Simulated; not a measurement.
# Mn2O4H4, a composed functional +U: a self-consistent calculation at fixed positions

Program: an electronic-structure code (development build), plane waves with its own PAW datasets. The cell is a slab in vacuum. It was generated, and needn't be a real material.

## Input

Lengths are in Å, energies in eV and positions fractional. Keys for the starting density, mixing and convergence are left out.

```yaml
crystal:
  lattice:
    - [3.216616, 0.0, 0.0]
    - [1.609392, 2.773922, 0.0]
    - [0.0, 0.0, 24.82395591]
  atoms:
    - { symbol: Mn, position: [0.02002, 0.99814, 0.47822073], spin: 4.5 }
    - { symbol: Mn, position: [0.048925, 0.001218, 0.65758882], spin: -4.5 }
    - { symbol: O, position: [0.340577, 0.328189, 0.34241118] }
    - { symbol: O, position: [0.36354, 0.327233, 0.51959603] }
    - { symbol: O, position: [0.665665, 0.674644, 0.44002317] }
    - { symbol: O, position: [0.692176, 0.678428, 0.61705613] }
    - { symbol: H, position: [0.34133, 0.331721, 0.38054638] }
    - { symbol: H, position: [0.37072, 0.32796, 0.55886402] }
    - { symbol: H, position: [0.674436, 0.664945, 0.40046098] }
    - { symbol: H, position: [0.696178, 0.662517, 0.57852201] }
kpoints:
  mp_grid: { grid: [6, 6, 1], shift: [0.0, 0.0, 0.0] }
magnetization:
  spin_polarized: true
scf:
  occupations: { method: cold, width: 0.139 }
hamiltonian:
  pseudopotentials: { kind: paw }
  xc: { exchange: { pbe: 0.68, rpbe: 0.32 }, correlation: pbe }
  hubbard:
    projectors: all-electron-ortho-atomic
    sites: [{ species: Mn, l: d, u_eff: 1.55 }]
efield:
  axis: 3
  dipole_correction: true
  amplitude: -0.234
basis:
  ecutwfc: 420
```

## Result

- Free energy: -10131.7711 eV per cell, -1013.1771 eV per atom (its zero depends on the PAW datasets)
- Energy extrapolated to zero smearing: -10131.7687 eV per cell
- Valence electrons: 58
- k-points at the start of the run: 20
- Spin: collinear
- Total spin moment of the cell: about -0.7 μB

Electrons near each atom are the smooth valence density's integral over a sphere (radii in Å: Mn 1.40, O 0.95, H 0.66). The spheres may overlap, only waves up to 11 Å⁻¹ are summed, and the values aren't ionic charges. The spin moments are the program's own, from other spheres that don't overlap.

| Atom | Electrons | Spin moment, μB |
|---|---|---|
| Mn 1 | 14.49 | 3.98 |
| Mn 2 | 14.03 | -3.96 |
| O 3 | 5.52 | -0.28 |
| O 4 | 5.90 | 0.03 |
| O 5 | 5.91 | 0.04 |
| O 6 | 5.91 | -0.04 |
| H 7 | 1.14 | 0.00 |
| H 8 | 1.05 | 0.01 |
| H 9 | 1.00 | 0.01 |
| H 10 | 1.08 | 0.00 |

Long-wave Fourier components of the smooth valence density, as its integral over the cell times exp(-iG·r), in electrons:

| h k l | d, Å | Re | Im |
|---|---|---|---|
| 0 0 1 | 24.824 | -45.4 | 7.52 |
| 0 0 2 | 12.412 | 18.0 | -6.85 |
| 0 0 3 | 8.275 | 2.58 | -2.52 |
| 0 0 4 | 6.206 | -3.30 | 13.5 |
| 0 0 5 | 4.965 | -10.3 | -18.4 |
| 0 0 6 | 4.137 | 21.6 | 14.9 |
| 0 0 7 | 3.546 | -19.3 | -7.24 |
| 0 0 8 | 3.103 | 5.81 | 1.49 |
| 1 1 0 | 2.783 | 9.40 | -3.13 |
| 1 0 0 | 2.782 | 9.45 | -3.16 |
| 0 1 0 | 2.774 | 10.9 | 0.19 |
| 1 1 1 | 2.766 | -1.39 | 9.28 |
| 1 1 -1 | 2.766 | -12.8 | -4.51 |
| 1 0 1 | 2.765 | -8.46 | 9.32 |

This state isn't known to be the ground state.
